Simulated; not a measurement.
# Y2Sb2As2, HSE06: a self-consistent calculation at fixed positions

Program: an electronic-structure code (development build), plane waves with its own PAW datasets. The cell is a known structure type with other elements put in, then strained and with its atoms displaced. It was generated, and needn't be a real material.

## Input

Lengths are in Å, energies in eV and positions fractional. Keys for the starting density, mixing and convergence are left out.

```yaml
crystal:
  lattice:
    - [4.246065, 0.008966, 0.012538]
    - [0.008966, 4.240685, 0.000442]
    - [0.025557, 0.000901, 8.681511]
  atoms:
    - { symbol: "Y", position: [0.979921, 0.508528, 0.332635] }
    - { symbol: "Y", position: [0.475079, 0.043982, 0.746356] }
    - { symbol: Sb, position: [0.025112, 0.030278, 0.972413] }
    - { symbol: Sb, position: [0.515884, 0.57374, 0.977902] }
    - { symbol: As, position: [0.945861, 0.562361, 0.636889] }
    - { symbol: As, position: [0.514324, 0.029636, 0.350444] }
kpoints:
  mp_grid: { grid: [3, 3, 1], shift: [0, 0, 0] }
magnetization:
  spin_polarized: false
scf:
  occupations: { method: gaussian, width: 0.1435 }
hamiltonian:
  pseudopotentials: { kind: paw }
  xc: hse06
basis:
  ecutwfc: 420
```

## Result

The hybrid ran on the mesh above. Its free energy and density were then corrected to a 4×4×2 mesh, by adding the change that a PBE run showed between the two meshes.

- Free energy: -30397.3319 eV per cell, -5066.2220 eV per atom (its zero depends on the PAW datasets)
- Valence electrons: 82
- k-points at the start of the run: 5
- Spin: not polarised

Electrons near each atom are the smooth valence density's integral over a sphere (radii in Å: Y 1.40, Sb 1.40, As 1.40). The spheres may overlap, only waves up to 11 Å⁻¹ are summed, and the values aren't ionic charges.

| Atom | Electrons |
|---|---|
| Y 1 | 8.78 |
| Y 2 | 8.97 |
| Sb 3 | 13.23 |
| Sb 4 | 13.19 |
| As 5 | 14.02 |
| As 6 | 13.98 |

Long-wave Fourier components of the smooth valence density, as its integral over the cell times exp(-iG·r), in electrons:

| h k l | d, Å | Re | Im |
|---|---|---|---|
| 0 0 1 | 8.681 | 4.63 | 4.92 |
| 0 0 2 | 4.341 | 4.92 | 12.5 |
| 1 0 0 | 4.246 | -0.77 | 4.30 |
| 0 1 0 | 4.241 | 1.54 | 3.68 |
| 1 0 1 | 3.823 | -3.77 | 1.60 |
| 0 1 1 | 3.811 | 1.02 | -3.85 |
| 0 1 -1 | 3.810 | 7.66 | 5.68 |
| 1 0 -1 | 3.805 | -3.44 | -9.90 |
| 1 0 2 | 3.044 | 6.19 | -14.7 |
| 0 1 2 | 3.034 | 1.25 | 18.4 |
| 0 1 -2 | 3.033 | -8.31 | -11.4 |
| 1 0 -2 | 3.026 | 1.82 | 13.1 |
| 1 1 0 | 3.007 | -14.1 | -4.34 |
| 1 -1 0 | 2.994 | -9.95 | -7.28 |

This state isn't known to be the ground state.
